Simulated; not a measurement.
# Ir6Pb5B2, PBE: a self-consistent calculation at fixed positions

Program: an electronic-structure code (development build), plane waves with its own PAW datasets. The cell is a known structure type with other elements put in, then strained and with its atoms displaced. It was generated, and needn't be a real material.

## Input

Lengths are in Å, energies in eV and positions fractional. Keys for the starting density, mixing and convergence are left out.

```yaml
crystal:
  lattice:
    - [7.062276, 0.035742, 0.003197]
    - [-3.500185, 6.055924, -0.003105]
    - [0.002713, -0.001476, 5.966296]
  atoms:
    - { symbol: Ir, position: [0.24536, 0.002269, 0.257876] }
    - { symbol: Ir, position: [0.756903, 0.739709, 0.722629] }
    - { symbol: Ir, position: [0.021286, 0.270692, 0.239228] }
    - { symbol: Ir, position: [0.241818, 0.007471, 0.765228] }
    - { symbol: Ir, position: [0.747842, 0.742867, 0.25596] }
    - { symbol: Ir, position: [0.994202, 0.256791, 0.738605] }
    - { symbol: Pb, position: [0.339745, 0.667546, 0.517436] }
    - { symbol: Pb, position: [0.660665, 0.334701, 0.50353] }
    - { symbol: Pb, position: [0.002667, 0.591077, 0.998561] }
    - { symbol: Pb, position: [0.589052, 0.999203, 0.000769] }
    - { symbol: Pb, position: [0.41495, 0.409278, 0.003062] }
    - { symbol: B, position: [0.987774, 0.986809, 0.999921] }
    - { symbol: B, position: [0.002919, 0.996993, 0.497786] }
kpoints:
  mp_grid: { grid: [3, 3, 3], shift: [0.5, 0.5, 0.5] }
magnetization:
  spin_polarized: false
scf:
  occupations: { method: fermi_dirac }
  lower_state_search: "off"
hamiltonian:
  pseudopotentials: { kind: paw }
  xc: pbe
basis:
  ecutwfc: 420
```

## Result

- Free energy: -131453.4693 eV per cell, -10111.8053 eV per atom (its zero depends on the PAW datasets)
- Energy extrapolated to zero smearing: -131453.3783 eV per cell
- Valence electrons: 178
- k-points at the start of the run: 14
- Spin: not polarised

Electrons near each atom are the smooth valence density's integral over a sphere (radii in Å: Ir 1.40, Pb 1.40, B 1.15). The spheres may overlap, only waves up to 11 Å⁻¹ are summed, and the values aren't ionic charges.

| Atom | Electrons |
|---|---|
| Ir 1 | 15.90 |
| Ir 2 | 15.92 |
| Ir 3 | 15.86 |
| Ir 4 | 15.94 |
| Ir 5 | 15.91 |
| Ir 6 | 15.84 |
| Pb 7 | 11.95 |
| Pb 8 | 11.97 |
| Pb 9 | 12.12 |
| Pb 10 | 12.03 |
| Pb 11 | 12.10 |
| B 12 | 2.80 |
| B 13 | 2.85 |

Long-wave Fourier components of the smooth valence density, as its integral over the cell times exp(-iG·r), in electrons:

| h k l | d, Å | Re | Im |
|---|---|---|---|
| 1 0 0 | 6.132 | 15.3 | -1.22 |
| 1 -1 0 | 6.078 | 16.4 | -2.51 |
| 0 1 0 | 6.074 | 10.6 | -0.42 |
| 0 0 1 | 5.966 | 9.14 | 1.05 |
| 1 0 1 | 4.277 | 2.03 | -2.59 |
| 1 0 -1 | 4.275 | 4.86 | -3.98 |
| 1 -1 1 | 4.260 | 0.04 | -1.97 |
| 0 1 -1 | 4.257 | 4.01 | -2.70 |
| 1 -1 -1 | 4.256 | -0.42 | 0.99 |
| 0 1 1 | 4.255 | 3.65 | -2.33 |
| 2 -1 0 | 3.531 | -11.4 | 26.5 |
| 1 1 0 | 3.528 | -15.9 | -29.0 |
| 1 -2 0 | 3.497 | -13.4 | -30.6 |
| 2 0 0 | 3.066 | -9.87 | -3.27 |

This state isn't known to be the ground state.
